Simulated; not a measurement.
# La4F4Te4, r2SCAN: a self-consistent calculation at fixed positions

Program: an electronic-structure code (development build), plane waves with its own PAW datasets. The cell is a known structure type with other elements put in, then strained and with its atoms displaced. It was generated, and needn't be a real material.

## Input

Lengths are in Å, energies in eV and positions fractional. Keys for the starting density, mixing and convergence are left out.

```yaml
crystal:
  lattice:
    - [7.425275, 0.047629, -0.042389]
    - [0.025361, 3.919145, 0.046699]
    - [-0.055714, 0.115272, 9.743765]
  atoms:
    - { symbol: La, position: [0.224055, 0.248712, 0.342228] }
    - { symbol: La, position: [0.274501, 0.758137, 0.848364] }
    - { symbol: La, position: [0.723837, 0.245394, 0.156057] }
    - { symbol: La, position: [0.781806, 0.758668, 0.65247] }
    - { symbol: F, position: [0.088526, 0.242978, 0.037542] }
    - { symbol: F, position: [0.408359, 0.752743, 0.535969] }
    - { symbol: F, position: [0.585789, 0.24778, 0.461064] }
    - { symbol: F, position: [0.910829, 0.750163, 0.965082] }
    - { symbol: Te, position: [0.090538, 0.254917, 0.651612] }
    - { symbol: Te, position: [0.401189, 0.747488, 0.151448] }
    - { symbol: Te, position: [0.598349, 0.235921, 0.854244] }
    - { symbol: Te, position: [0.915458, 0.778883, 0.348119] }
kpoints:
  mp_grid: { grid: [3, 5, 2], shift: [0.5, 0.0, 0.0] }
magnetization:
  spin_polarized: false
scf:
  occupations: { method: fermi_dirac, width: 0.1235 }
  lower_state_search: "off"
hamiltonian:
  pseudopotentials: { kind: paw }
  xc: r2scan
basis:
  ecutwfc: 500
```

## Result

- Free energy: -56293.2713 eV per cell, -4691.1059 eV per atom (its zero depends on the PAW datasets)
- Energy extrapolated to zero smearing: -56293.2670 eV per cell
- Valence electrons: 136
- k-points at the start of the run: 16
- Spin: not polarised

Electrons near each atom are the smooth valence density's integral over a sphere (radii in Å: La 1.40, F 0.96, Te 1.40). The spheres may overlap, only waves up to 11 Å⁻¹ are summed, and the values aren't ionic charges.

| Atom | Electrons |
|---|---|
| La 1 | 8.19 |
| La 2 | 8.16 |
| La 3 | 8.17 |
| La 4 | 8.16 |
| F 5 | 6.65 |
| F 6 | 6.65 |
| F 7 | 6.65 |
| F 8 | 6.65 |
| Te 9 | 14.41 |
| Te 10 | 14.42 |
| Te 11 | 14.38 |
| Te 12 | 14.43 |

Long-wave Fourier components of the smooth valence density, as its integral over the cell times exp(-iG·r), in electrons:

| h k l | d, Å | Re | Im |
|---|---|---|---|
| 0 0 1 | 9.741 | 0.63 | -0.91 |
| 1 0 0 | 7.424 | 1.47 | -0.77 |
| 1 0 -1 | 5.938 | -6.65 | 0.04 |
| 1 0 1 | 5.872 | -8.75 | 0.70 |
| 0 0 2 | 4.871 | -2.76 | 0.26 |
| 1 0 -2 | 4.094 | 7.72 | 1.10 |
| 1 0 2 | 4.051 | -9.97 | -0.10 |
| 0 1 0 | 3.918 | 3.86 | -0.15 |
| 2 0 0 | 3.712 | 8.14 | 0.14 |
| 0 1 1 | 3.665 | 12.3 | -0.96 |
| 0 1 -1 | 3.605 | -13.0 | 0.55 |
| 1 1 0 | 3.484 | 2.20 | 2.15 |
| 2 0 -1 | 3.482 | -22.8 | 0.06 |
| 2 0 1 | 3.455 | 19.5 | -1.02 |

This state isn't known to be the ground state.
